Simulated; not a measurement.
# Ce4Ni8, PBE: a self-consistent calculation at fixed positions

Program: an electronic-structure code (development build), plane waves with its own PAW datasets. The cell matches entry 1540987 of the Crystallography Open Database, at 0.983 times its volume per atom.

## Input

Lengths are in Å, energies in eV and positions fractional. Keys for the starting density, mixing and convergence are left out.

```yaml
crystal:
  lattice:
    - [3.60317954, 3.60317954, 7.20635907]
    - [-3.60317954, 3.60317954, 0.0]
    - [3.60317954, 3.60317954, 0.0]
  atoms:
    - { symbol: Ce, position: [0.0, 0.0, 0.0], spin: 1.0 }
    - { symbol: Ce, position: [0.5, 0.5, 0.0], spin: 1.0 }
    - { symbol: Ce, position: [0.25, 0.0, 0.25], spin: 1.0 }
    - { symbol: Ce, position: [0.75, 0.5, 0.25], spin: 1.0 }
    - { symbol: Ni, position: [0.125, 0.5, 0.625], spin: 2.0 }
    - { symbol: Ni, position: [0.625, 0.0, 0.625], spin: 2.0 }
    - { symbol: Ni, position: [0.375, 0.75, 0.625], spin: 2.0 }
    - { symbol: Ni, position: [0.875, 0.25, 0.625], spin: 2.0 }
    - { symbol: Ni, position: [0.125, 0.5, 0.125], spin: 2.0 }
    - { symbol: Ni, position: [0.625, 0.0, 0.125], spin: 2.0 }
    - { symbol: Ni, position: [0.375, 0.25, 0.625], spin: 2.0 }
    - { symbol: Ni, position: [0.875, 0.75, 0.625], spin: 2.0 }
kpoints:
  mp_grid: { grid: [3, 4, 4], shift: [0.0, 0.5, 0.5] }
magnetization:
  spin_polarized: true
scf:
  occupations: { method: fermi_dirac, width: 0.0322 }
  lower_state_search: "off"
hamiltonian:
  pseudopotentials: { kind: paw }
  xc: pbe
basis:
  ecutwfc: 420
```

## Result

- Free energy: -73024.6946 eV per cell, -6085.3912 eV per atom (its zero depends on the PAW datasets)
- Energy extrapolated to zero smearing: -73024.6667 eV per cell
- Valence electrons: 192
- k-points at the start of the run: 12
- Spin: collinear, with every site's spin moment under 0.01 μB

Electrons near each atom are the smooth valence density's integral over a sphere (radii in Å: Ce 1.40, Ni 1.38). The spheres may overlap, only waves up to 11 Å⁻¹ are summed, and the values aren't ionic charges.

| Atom | Electrons |
|---|---|
| Ce 1 | 9.55 |
| Ce 2 | 9.55 |
| Ce 3 | 9.55 |
| Ce 4 | 9.55 |
| Ni 5 | 17.78 |
| Ni 6 | 17.78 |
| Ni 7 | 17.78 |
| Ni 8 | 17.78 |
| Ni 9 | 17.78 |
| Ni 10 | 17.78 |
| Ni 11 | 17.78 |
| Ni 12 | 17.78 |

Long-wave Fourier components of the smooth valence density, as its integral over the cell times exp(-iG·r), in electrons:

| h k l | d, Å | Re | Im |
|---|---|---|---|
| 0 0 1 | 4.161 | -29.5 | 29.5 |
| 1 1 0 | 4.161 | -29.5 | 29.5 |
| 1 -1 0 | 4.161 | -29.5 | 29.5 |
| 2 0 1 | 4.161 | -29.5 | -29.5 |
| 0 2 0 | 2.548 | 12.9 | 0.00 |
| 2 0 2 | 2.548 | 12.9 | 0.00 |
| 3 1 1 | 2.548 | 12.9 | 0.00 |
| 3 -1 1 | 2.548 | 12.9 | 0.00 |
| 1 1 -1 | 2.548 | 12.9 | 0.00 |
| 1 -1 -1 | 2.548 | 12.9 | 0.00 |
| 3 1 2 | 2.173 | 35.7 | -35.7 |
| 3 -1 2 | 2.173 | 35.7 | -35.7 |
| 0 2 1 | 2.173 | 35.7 | -35.7 |
| 0 2 -1 | 2.173 | 35.7 | 35.7 |

This state isn't known to be the ground state. An open f shell has many self-consistent states, and a run often ends in a higher one.
